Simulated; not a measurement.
# B4Er2P4, r2SCAN: a self-consistent calculation at fixed positions

Program: an electronic-structure code (development build), plane waves with its own PAW datasets. The cell is a known structure type with other elements put in, at an estimated volume. It was generated, and needn't be a real material.

## Input

Lengths are in Å, energies in eV and positions fractional. Keys for the starting density, mixing and convergence are left out.

```yaml
crystal:
  lattice:
    - [5.983808, 0.0, 0.0]
    - [0.0, 5.983808, 0.0]
    - [0.0, 0.0, 3.934486]
  atoms:
    - { symbol: B, position: [0.3624, 0.8624, 0.5] }
    - { symbol: B, position: [0.1376, 0.3624, 0.5] }
    - { symbol: B, position: [0.6376, 0.1376, 0.5] }
    - { symbol: B, position: [0.8624, 0.6376, 0.5] }
    - { symbol: Er, position: [0.0, 0.0, 0.0] }
    - { symbol: Er, position: [0.5, 0.5, 0.0] }
    - { symbol: P, position: [0.1619, 0.6619, 0.5] }
    - { symbol: P, position: [0.3381, 0.1619, 0.5] }
    - { symbol: P, position: [0.8381, 0.3381, 0.5] }
    - { symbol: P, position: [0.6619, 0.8381, 0.5] }
kpoints:
  mp_grid: { grid: [3, 3, 5], shift: [0.5, 0.5, 0.0] }
magnetization:
  spin_polarized: false
scf:
  occupations: { method: fermi_dirac }
  lower_state_search: standard
hamiltonian:
  pseudopotentials: { kind: paw }
  xc: r2scan
basis:
  ecutwfc: 500
```

## Result

- Free energy: -27856.1660 eV per cell, -2785.6166 eV per atom (its zero depends on the PAW datasets)
- Energy extrapolated to zero smearing: -27855.8458 eV per cell
- Valence electrons: 76
- k-points at the start of the run: 23 (the crystal's symmetry wasn't imposed)
- Spin: not polarised

Electrons near each atom are the smooth valence density's integral over a sphere (radii in Å: B 1.15, Er 1.40, P 1.39). The spheres may overlap, only waves up to 11 Å⁻¹ are summed, and the values aren't ionic charges.

| Atom | Electrons |
|---|---|
| B 1 | 3.72 |
| B 2 | 3.72 |
| B 3 | 3.72 |
| B 4 | 3.72 |
| Er 5 | 20.07 |
| Er 6 | 20.07 |
| P 7 | 5.74 |
| P 8 | 5.74 |
| P 9 | 5.74 |
| P 10 | 5.74 |

Long-wave Fourier components of the smooth valence density, as its integral over the cell times exp(-iG·r), in electrons:

| h k l | d, Å | Re | Im |
|---|---|---|---|
| 1 1 0 | 4.231 | 27.9 | 0.00 |
| 1 -1 0 | 4.231 | 27.9 | 0.00 |
| 0 0 1 | 3.934 | 15.0 | 0.00 |
| 0 2 0 | 2.992 | 24.9 | 0.00 |
| 2 0 0 | 2.992 | 24.9 | 0.00 |
| 1 1 1 | 2.881 | 32.5 | 0.00 |
| 1 1 -1 | 2.881 | 32.5 | 0.00 |
| 1 -1 1 | 2.881 | 32.5 | 0.00 |
| 1 -1 -1 | 2.881 | 32.5 | 0.00 |
| 1 2 0 | 2.676 | -0.44 | 0.00 |
| 1 -2 0 | 2.676 | 0.44 | 0.00 |
| 2 1 0 | 2.676 | 0.44 | 0.00 |
| 2 -1 0 | 2.676 | -0.44 | 0.00 |
| 0 2 1 | 2.381 | 26.9 | 0.00 |

This state isn't known to be the ground state.
